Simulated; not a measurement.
# Cr6Ga2, PBEsol: a self-consistent calculation at fixed positions

Program: an electronic-structure code (development build), plane waves with its own PAW datasets. The cell is a slab in vacuum. It was generated, and needn't be a real material.

## Input

Lengths are in Å, energies in eV and positions fractional. Keys for the starting density, mixing and convergence are left out.

```yaml
crystal:
  lattice:
    - [4.854165, 0.0, 0.0]
    - [0.122433, 4.627589, 0.0]
    - [0.0, 0.0, 11.920717]
  atoms:
    - { symbol: Cr, position: [0.29324, 0.037287, 0.026629] }
    - { symbol: Cr, position: [0.518976, 0.768922, 0.237059] }
    - { symbol: Cr, position: [0.783425, 0.025634, 0.036354] }
    - { symbol: Cr, position: [0.52639, 0.29007, 0.25125] }
    - { symbol: Cr, position: [0.071504, 0.464364, 0.133078] }
    - { symbol: Cr, position: [0.919646, 0.540634, 0.340481] }
    - { symbol: Ga, position: [0.998469, 0.023723, 0.220362] }
    - { symbol: Ga, position: [0.527792, 0.43793, 0.056034] }
kpoints:
  mp_grid: { grid: [4, 4, 1], shift: [0.0, 0.5, 0.0] }
magnetization:
  spin_polarized: false
scf:
  occupations: { method: fermi_dirac }
  lower_state_search: "off"
hamiltonian:
  pseudopotentials: { kind: paw }
  xc: pbesol
basis:
  ecutwfc: 420
```

## Result

- Free energy: -27569.6546 eV per cell, -3446.2068 eV per atom (its zero depends on the PAW datasets)
- Energy extrapolated to zero smearing: -27569.4081 eV per cell
- Valence electrons: 110
- k-points at the start of the run: 8
- Spin: not polarised

Electrons near each atom are the smooth valence density's integral over a sphere (radii in Å: Cr 1.40, Ga 1.40). The spheres may overlap, only waves up to 11 Å⁻¹ are summed, and the values aren't ionic charges.

| Atom | Electrons |
|---|---|
| Cr 1 | 13.44 |
| Cr 2 | 13.52 |
| Cr 3 | 13.47 |
| Cr 4 | 13.58 |
| Cr 5 | 13.45 |
| Cr 6 | 13.07 |
| Ga 7 | 12.43 |
| Ga 8 | 12.63 |

Long-wave Fourier components of the smooth valence density, as its integral over the cell times exp(-iG·r), in electrons:

| h k l | d, Å | Re | Im |
|---|---|---|---|
| 0 0 1 | 11.921 | 43.6 | -70.8 |
| 0 0 2 | 5.960 | -10.5 | -24.5 |
| 1 0 0 | 4.853 | -3.16 | 6.17 |
| 0 1 0 | 4.628 | -0.66 | -9.85 |
| 1 0 1 | 4.494 | -2.10 | -4.77 |
| 1 0 -1 | 4.494 | -13.5 | -4.02 |
| 0 1 1 | 4.314 | 9.71 | -3.32 |
| 0 1 -1 | 4.314 | 15.8 | -18.3 |
| 0 0 3 | 3.974 | 17.3 | 1.14 |
| 1 0 2 | 3.763 | -8.71 | -0.83 |
| 1 0 -2 | 3.763 | 4.85 | -7.01 |
| 0 1 2 | 3.655 | 2.06 | -11.4 |
| 0 1 -2 | 3.655 | 17.1 | -1.56 |
| 1 1 0 | 3.394 | 0.04 | 0.51 |

This state isn't known to be the ground state.
